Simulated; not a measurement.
# Mn2V2As2, PBEsol: a self-consistent calculation at fixed positions

Program: an electronic-structure code (development build), plane waves with its own PAW datasets. The cell matches entry 1008988 of the Crystallography Open Database, at 0.977 times its volume per atom.

## Input

Lengths are in Å, energies in eV and positions fractional. Keys for the starting density, mixing and convergence are left out.

```yaml
crystal:
  lattice:
    - [3.693067, 0.0, 0.0]
    - [0.0, 3.693067, 0.0]
    - [0.0, 0.0, 6.432605]
  atoms:
    - { symbol: Mn, position: [0.0, 0.5, 0.351] }
    - { symbol: Mn, position: [0.5, 0.0, 0.649] }
    - { symbol: V, position: [0.0, 0.0, 0.0] }
    - { symbol: V, position: [0.5, 0.5, 0.0] }
    - { symbol: As, position: [0.0, 0.5, 0.727] }
    - { symbol: As, position: [0.5, 0.0, 0.273] }
kpoints:
  mp_grid: { grid: [5, 5, 3], shift: [0.0, 0.0, 0.0] }
magnetization:
  spin_polarized: false
scf:
  occupations: { method: gaussian, width: 0.039 }
  lower_state_search: "off"
hamiltonian:
  pseudopotentials: { kind: paw }
  xc: pbesol
basis:
  ecutwfc: 420
```

## Result

- Free energy: -23134.5037 eV per cell, -3855.7506 eV per atom (its zero depends on the PAW datasets)
- Energy extrapolated to zero smearing: -23134.5017 eV per cell
- Valence electrons: 86
- k-points at the start of the run: 12
- Spin: not polarised

Electrons near each atom are the smooth valence density's integral over a sphere (radii in Å: Mn 1.40, V 1.40, As 1.40). The spheres may overlap, only waves up to 11 Å⁻¹ are summed, and the values aren't ionic charges.

| Atom | Electrons |
|---|---|
| Mn 1 | 14.45 |
| Mn 2 | 14.45 |
| V 3 | 12.49 |
| V 4 | 12.49 |
| As 5 | 14.45 |
| As 6 | 14.45 |

Long-wave Fourier components of the smooth valence density, as its integral over the cell times exp(-iG·r), in electrons:

| h k l | d, Å | Re | Im |
|---|---|---|---|
| 0 0 1 | 6.433 | 3.13 | 0.00 |
| 0 0 2 | 3.216 | -9.01 | 0.00 |
| 0 1 1 | 3.203 | 0.00 | -3.23 |
| 0 1 -1 | 3.203 | 0.00 | 3.23 |
| 1 0 1 | 3.203 | 0.00 | 3.23 |
| 1 0 -1 | 3.203 | 0.00 | -3.23 |
| 1 1 0 | 2.611 | -22.2 | 0.00 |
| 1 -1 0 | 2.611 | -22.2 | 0.00 |
| 0 1 2 | 2.425 | 0.00 | -12.1 |
| 0 1 -2 | 2.425 | 0.00 | 12.1 |
| 1 0 2 | 2.425 | 0.00 | 12.1 |
| 1 0 -2 | 2.425 | 0.00 | -12.1 |
| 1 1 1 | 2.420 | 26.9 | 0.00 |
| 1 1 -1 | 2.420 | 26.9 | 0.00 |

This state isn't known to be the ground state.
